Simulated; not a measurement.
# La2O6Mn2, r2SCAN +U: a self-consistent calculation at fixed positions

Program: an electronic-structure code (development build), plane waves with its own PAW datasets. The cell matches entry 1542145 of the Crystallography Open Database, at 0.970 times its volume per atom.

## Input

Lengths are in Å, energies in eV and positions fractional. Keys for the starting density, mixing and convergence are left out.

```yaml
crystal:
  lattice:
    - [3.84069068, 0.0, 0.0]
    - [0.0, 7.68138136, 0.0]
    - [0.0, 0.0, 3.84069068]
  atoms:
    - { symbol: La, position: [0.0, 0.0, 0.0] }
    - { symbol: La, position: [0.0, 0.5, 0.0] }
    - { symbol: O, position: [0.5, 0.25, 0.0] }
    - { symbol: O, position: [0.5, 0.75, 0.0] }
    - { symbol: O, position: [0.0, 0.25, 0.5] }
    - { symbol: O, position: [0.0, 0.75, 0.5] }
    - { symbol: O, position: [0.5, 0.0, 0.5] }
    - { symbol: O, position: [0.5, 0.5, 0.5] }
    - { symbol: Mn, position: [0.5, 0.25, 0.5] }
    - { symbol: Mn, position: [0.5, 0.75, 0.5] }
kpoints:
  mp_grid: { grid: [5, 3, 5], shift: [0.0, 0.5, 0.0] }
magnetization:
  spin_polarized: true
scf:
  occupations: { method: fermi_dirac, width: 0.0483 }
hamiltonian:
  pseudopotentials: { kind: paw }
  xc: r2scan
  hubbard:
    projectors: all-electron-ortho-atomic
    sites: [{ species: Mn, l: d, u: 4.64, j: 0.87 }]
basis:
  ecutwfc: 500
```

## Result

- Free energy: -23759.2810 eV per cell, -2375.9281 eV per atom (its zero depends on the PAW datasets)
- Energy extrapolated to zero smearing: -23759.2730 eV per cell
- Valence electrons: 88
- k-points at the start of the run: 12
- Spin: collinear
- Total spin moment of the cell: about 8.0 μB

Electrons near each atom are the smooth valence density's integral over a sphere (radii in Å: La 1.40, O 0.95, Mn 1.40). The spheres may overlap, only waves up to 11 Å⁻¹ are summed, and the values aren't ionic charges. The spin moments are the program's own, from other spheres that don't overlap.

| Atom | Electrons | Spin moment, μB |
|---|---|---|
| La 1 | 8.09 | 0.01 |
| La 2 | 8.09 | 0.01 |
| O 3 | 5.81 | -0.01 |
| O 4 | 5.81 | -0.01 |
| O 5 | 5.81 | -0.01 |
| O 6 | 5.81 | -0.01 |
| O 7 | 5.80 | -0.02 |
| O 8 | 5.80 | -0.02 |
| Mn 9 | 15.73 | 3.46 |
| Mn 10 | 15.73 | 3.46 |

Long-wave Fourier components of the smooth valence density, as its integral over the cell times exp(-iG·r), in electrons:

| h k l | d, Å | Re | Im |
|---|---|---|---|
| 0 0 1 | 3.841 | -22.2 | 0.00 |
| 0 2 0 | 3.841 | -22.2 | 0.00 |
| 1 0 0 | 3.841 | -22.2 | 0.00 |
| 0 2 1 | 2.716 | 17.4 | 0.00 |
| 0 2 -1 | 2.716 | 17.4 | 0.00 |
| 1 0 1 | 2.716 | 17.4 | 0.00 |
| 1 0 -1 | 2.716 | 17.4 | 0.00 |
| 1 2 0 | 2.716 | 17.4 | 0.00 |
| 1 -2 0 | 2.716 | 17.4 | 0.00 |
| 1 2 1 | 2.217 | 8.50 | 0.00 |
| 1 2 -1 | 2.217 | 8.50 | 0.00 |
| 1 -2 1 | 2.217 | 8.50 | 0.00 |
| 1 -2 -1 | 2.217 | 8.50 | 0.00 |
| 0 0 2 | 1.920 | 34.0 | 0.00 |

This state isn't known to be the ground state.
